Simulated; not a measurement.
# S4ZnIn2, PBE: a self-consistent calculation at fixed positions

Program: an electronic-structure code (development build), plane waves with its own PAW datasets. The cell is strained, with displaced atoms. It was generated, and needn't be a real material.

## Input

Lengths are in Å, energies in eV and positions fractional. Keys for the starting density, mixing and convergence are left out.

```yaml
crystal:
  lattice:
    - [3.840556, 0.003054, 0.003539]
    - [-1.917633, 3.333053, -0.00552]
    - [-1.908042, 1.096102, 12.338973]
  atoms:
    - { symbol: S, position: [0.476153, 0.512625, 0.366776], spin: 0.1429 }
    - { symbol: S, position: [0.321068, 0.71162, 0.862045], spin: 0.1429 }
    - { symbol: S, position: [0.880459, 0.173686, 0.60231], spin: 0.1429 }
    - { symbol: S, position: [0.093167, 0.038275, 0.139779], spin: 0.1429 }
    - { symbol: Zn, position: [0.362187, 0.638923, 0.178424], spin: 0.1429 }
    - { symbol: In, position: [0.128438, 0.821442, 0.488794], spin: 0.1429 }
    - { symbol: In, position: [0.835373, 0.984712, 0.812003], spin: 0.1429 }
kpoints:
  mp_grid: { grid: [5, 5, 2], shift: [0.5, 0.0, 0.5] }
magnetization:
  spin_polarized: true
scf:
  occupations: { method: fermi_dirac, width: 0.0239 }
hamiltonian:
  pseudopotentials: { kind: paw }
  xc: pbe
basis:
  ecutwfc: 420
total_charge: 1.0
```

## Result

- Free energy: -18129.0835 eV per cell, -2589.8691 eV per atom (its zero depends on the PAW datasets)
- Energy extrapolated to zero smearing: -18129.0816 eV per cell
- Valence electrons: 61
- k-points at the start of the run: 25
- Spin: collinear
- Total spin moment of the cell: about 1.0 μB

Electrons near each atom are the smooth valence density's integral over a sphere (radii in Å: S 1.32, Zn 1.40, In 1.40). The spheres may overlap, only waves up to 11 Å⁻¹ are summed, and the values aren't ionic charges. The spin moments are the program's own, from other spheres that don't overlap.

| Atom | Electrons | Spin moment, μB |
|---|---|---|
| S 1 | 5.21 | 0.22 |
| S 2 | 5.97 | 0.01 |
| S 3 | 5.28 | 0.06 |
| S 4 | 5.34 | 0.28 |
| Zn 5 | 11.59 | 0.04 |
| In 6 | 11.35 | 0.00 |
| In 7 | 12.02 | 0.00 |

Long-wave Fourier components of the smooth valence density, as its integral over the cell times exp(-iG·r), in electrons:

| h k l | d, Å | Re | Im |
|---|---|---|---|
| 0 0 1 | 12.342 | -3.70 | -0.78 |
| 0 0 2 | 6.171 | -4.39 | 0.97 |
| 0 0 3 | 4.114 | -29.2 | -2.02 |
| 0 1 0 | 3.322 | 6.58 | 14.7 |
| 1 0 0 | 3.317 | 4.39 | -8.53 |
| 1 -1 -1 | 3.312 | 5.33 | 12.4 |
| 0 1 1 | 3.280 | 4.13 | 11.9 |
| 1 0 -1 | 3.277 | 7.89 | -7.73 |
| 1 -1 0 | 3.275 | 2.94 | 12.1 |
| 0 1 -1 | 3.139 | -5.41 | -12.8 |
| 1 0 1 | 3.134 | -18.5 | 10.2 |
| 1 -1 -2 | 3.127 | -8.09 | -18.9 |
| 0 0 4 | 3.086 | -4.62 | 0.79 |
| 0 1 2 | 3.038 | -0.72 | 4.21 |

This state isn't known to be the ground state.
